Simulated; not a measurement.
# Pb2Ti2O6, r2SCAN: a self-consistent calculation at fixed positions

Program: an electronic-structure code (development build), plane waves with its own PAW datasets. The cell matches entry 2107529 of the Crystallography Open Database, at 1.007 times its volume per atom.

## Input

Lengths are in Å, energies in eV and positions fractional. Keys for the starting density, mixing and convergence are left out.

```yaml
crystal:
  lattice:
    - [3.97286427, 0.0, 0.0]
    - [0.0, 3.97286427, 0.0]
    - [0.0, 0.0, 7.94572853]
  atoms:
    - { symbol: Pb, position: [0.0, 0.0, 0.0] }
    - { symbol: Pb, position: [0.0, 0.0, 0.5] }
    - { symbol: Ti, position: [0.5, 0.5, 0.25] }
    - { symbol: Ti, position: [0.5, 0.5, 0.75] }
    - { symbol: O, position: [0.0, 0.5, 0.25] }
    - { symbol: O, position: [0.0, 0.5, 0.75] }
    - { symbol: O, position: [0.5, 0.0, 0.25] }
    - { symbol: O, position: [0.5, 0.0, 0.75] }
    - { symbol: O, position: [0.5, 0.5, 0.0] }
    - { symbol: O, position: [0.5, 0.5, 0.5] }
kpoints:
  mp_grid: { grid: [5, 5, 3], shift: [0.5, 0.5, 0.5] }
magnetization:
  spin_polarized: true
scf:
  occupations: { method: fermi_dirac }
hamiltonian:
  pseudopotentials: { kind: paw }
  xc: r2scan
basis:
  ecutwfc: 500
```

## Result

- Free energy: -32271.4701 eV per cell, -3227.1470 eV per atom (its zero depends on the PAW datasets)
- Energy extrapolated to zero smearing: -32271.4701 eV per cell
- Valence electrons: 88
- k-points at the start of the run: 12
- Spin: collinear, with every site's spin moment under 0.01 μB

Electrons near each atom are the smooth valence density's integral over a sphere (radii in Å: Pb 1.40, Ti 1.40, O 0.95). The spheres may overlap, only waves up to 11 Å⁻¹ are summed, and the values aren't ionic charges.

| Atom | Electrons |
|---|---|
| Pb 1 | 11.75 |
| Pb 2 | 11.75 |
| Ti 3 | 11.70 |
| Ti 4 | 11.70 |
| O 5 | 5.72 |
| O 6 | 5.72 |
| O 7 | 5.72 |
| O 8 | 5.72 |
| O 9 | 5.72 |
| O 10 | 5.72 |

Long-wave Fourier components of the smooth valence density, as its integral over the cell times exp(-iG·r), in electrons:

| h k l | d, Å | Re | Im |
|---|---|---|---|
| 0 1 0 | 3.973 | -8.70 | 0.00 |
| 1 0 0 | 3.973 | -8.70 | 0.00 |
| 0 0 2 | 3.973 | -8.70 | 0.00 |
| 1 1 0 | 2.809 | 18.7 | 0.00 |
| 1 -1 0 | 2.809 | 18.7 | 0.00 |
| 0 1 2 | 2.809 | 18.7 | 0.00 |
| 0 1 -2 | 2.809 | 18.7 | 0.00 |
| 1 0 2 | 2.809 | 18.7 | 0.00 |
| 1 0 -2 | 2.809 | 18.7 | 0.00 |
| 1 1 2 | 2.294 | 21.3 | 0.00 |
| 1 1 -2 | 2.294 | 21.3 | 0.00 |
| 1 -1 2 | 2.294 | 21.3 | 0.00 |
| 1 -1 -2 | 2.294 | 21.3 | 0.00 |
| 0 2 0 | 1.986 | 36.0 | 0.00 |

This state isn't known to be the ground state.
